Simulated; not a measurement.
# SnF2NH4, a composed functional: a self-consistent calculation at fixed positions

Program: an electronic-structure code (development build), plane waves with its own PAW datasets. The cell is a crystal's, with a point defect. It was generated, and needn't be a real material.

## Input

Lengths are in Å, energies in eV and positions fractional. Keys for the starting density, mixing and convergence are left out.

```yaml
crystal:
  lattice:
    - [-0.04256, 3.307137, 0.000532]
    - [5.40035, -1.72361, 0.007417]
    - [1.366491, -0.018679, -4.88775]
  atoms:
    - { symbol: Sn, position: [0.007755, 0.998673, 0.009765] }
    - { symbol: F, position: [0.878095, 0.757646, 0.734486] }
    - { symbol: F, position: [0.109925, 0.211631, 0.269264] }
    - { symbol: "N", position: [0.630352, 0.221618, 0.76631] }
    - { symbol: H, position: [0.62557, 0.238873, 0.555395] }
    - { symbol: H, position: [0.389257, 0.782306, 0.449959] }
    - { symbol: H, position: [0.705701, 0.394059, 0.783857] }
    - { symbol: H, position: [0.293573, 0.592776, 0.216613] }
kpoints:
  mp_grid: { grid: [6, 4, 4], shift: [0.0, 0.5, 0.5] }
magnetization:
  spin_polarized: false
scf:
  occupations: { method: fermi_dirac }
  lower_state_search: "off"
hamiltonian:
  pseudopotentials: { kind: paw }
  xc:
    exchange: { pbe: { weight: 1.0, kappa: 0.786, mu: 0.2229 } }
    correlation: pbesol
basis:
  ecutwfc: 420
```

## Result

- Free energy: -8102.5069 eV per cell, -1012.8134 eV per atom (its zero depends on the PAW datasets)
- Energy extrapolated to zero smearing: -8102.4641 eV per cell
- Valence electrons: 37
- k-points at the start of the run: 48
- Spin: not polarised

Electrons near each atom are the smooth valence density's integral over a sphere (radii in Å: Sn 1.40, F 0.96, N 1.02, H 0.66). The spheres may overlap, only waves up to 11 Å⁻¹ are summed, and the values aren't ionic charges.

| Atom | Electrons |
|---|---|
| Sn 1 | 12.35 |
| F 2 | 6.64 |
| F 3 | 6.69 |
| N 4 | 5.33 |
| H 5 | 0.88 |
| H 6 | 0.41 |
| H 7 | 1.08 |
| H 8 | 0.43 |

Long-wave Fourier components of the smooth valence density, as its integral over the cell times exp(-iG·r), in electrons:

| h k l | d, Å | Re | Im |
|---|---|---|---|
| 0 1 0 | 5.181 | 12.7 | -4.04 |
| 0 0 1 | 4.890 | 8.72 | 3.72 |
| 0 1 1 | 4.155 | 2.74 | -1.25 |
| 1 -1 0 | 3.173 | 12.7 | -2.93 |
| 0 1 -1 | 3.159 | 14.2 | 0.73 |
| 1 0 0 | 3.127 | 13.1 | 2.53 |
| 1 -1 -1 | 2.768 | -2.56 | 2.95 |
| 1 0 1 | 2.736 | -3.43 | -2.96 |
| 0 2 1 | 2.595 | 6.21 | -3.70 |
| 0 2 0 | 2.591 | -5.90 | -2.68 |
| 1 -1 1 | 2.567 | 15.5 | -3.98 |
| 1 0 -1 | 2.543 | 16.3 | 2.64 |
| 0 1 2 | 2.482 | 7.98 | 2.21 |
| 0 0 2 | 2.445 | -5.75 | -0.01 |

This state isn't known to be the ground state.
